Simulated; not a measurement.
# CoNbF6, r2SCAN: a self-consistent calculation at fixed positions

Program: an electronic-structure code (development build), plane waves with its own PAW datasets. The cell is a known structure type with other elements put in, at an estimated volume. It was generated, and needn't be a real material.

## Input

Lengths are in Å, energies in eV and positions fractional. Keys for the starting density, mixing and convergence are left out.

```yaml
crystal:
  lattice:
    - [5.37045314, 0.0, 0.0]
    - [-2.68522657, 4.65095213, 0.0]
    - [0.0, -3.10063107, 4.78670438]
  atoms:
    - { symbol: Co, position: [0.5, 0.0, 0.5] }
    - { symbol: Nb, position: [0.0, 0.0, 0.0] }
    - { symbol: F, position: [0.3427, 0.4819, 0.2427] }
    - { symbol: F, position: [0.7608, 0.1035, 0.2427] }
    - { symbol: F, position: [0.1392, 0.9, 0.2427] }
    - { symbol: F, position: [0.6573, 0.5181, 0.7573] }
    - { symbol: F, position: [0.2392, 0.8965, 0.7573] }
    - { symbol: F, position: [0.8608, 0.1, 0.7573] }
kpoints:
  mp_grid: { grid: [4, 5, 4], shift: [0.0, 0.5, 0.0] }
magnetization:
  spin_polarized: true
scf:
  occupations: { method: fermi_dirac, width: 0.0141 }
hamiltonian:
  pseudopotentials: { kind: paw }
  xc: r2scan
basis:
  ecutwfc: 500
```

## Result

- Free energy: -14559.1738 eV per cell, -1819.8967 eV per atom (its zero depends on the PAW datasets)
- Energy extrapolated to zero smearing: -14559.1735 eV per cell
- Valence electrons: 72
- k-points at the start of the run: 42
- Spin: collinear
- Total spin moment of the cell: about 2.0 μB

Electrons near each atom are the smooth valence density's integral over a sphere (radii in Å: Co 1.39, Nb 1.40, F 0.96). The spheres may overlap, only waves up to 11 Å⁻¹ are summed, and the values aren't ionic charges. The spin moments are the program's own, from other spheres that don't overlap.

| Atom | Electrons | Spin moment, μB |
|---|---|---|
| Co 1 | 16.10 | 2.47 |
| Nb 2 | 11.81 | -0.37 |
| F 3 | 6.76 | 0.01 |
| F 4 | 6.76 | 0.02 |
| F 5 | 6.77 | 0.01 |
| F 6 | 6.76 | 0.01 |
| F 7 | 6.76 | 0.02 |
| F 8 | 6.77 | 0.01 |

Long-wave Fourier components of the smooth valence density, as the integral over the cell of the density times exp(-iG·r), in electrons:

| h k l | d, Å | Re | Im |
|---|---|---|---|
| 0 0 1 | 4.787 | -3.49 | 0.00 |
| 0 1 -1 | 4.425 | -3.39 | 0.00 |
| 1 0 0 | 4.425 | -3.38 | 0.00 |
| 1 -1 0 | 4.425 | -3.33 | 0.00 |
| 0 1 0 | 3.904 | 29.4 | 0.00 |
| 1 0 -1 | 3.904 | 29.4 | 0.00 |
| 1 -1 1 | 3.904 | 29.4 | 0.00 |
| 0 1 -2 | 2.842 | 11.9 | 0.00 |
| 1 0 1 | 2.842 | 12.0 | 0.00 |
| 1 -1 -1 | 2.842 | 12.0 | 0.00 |
| 1 1 -1 | 2.685 | 4.17 | 0.00 |
| 1 -2 1 | 2.685 | 4.21 | 0.00 |
| 2 -1 0 | 2.685 | 4.22 | 0.00 |
| 0 1 1 | 2.444 | -6.86 | 0.00 |

This state isn't known to be the ground state.
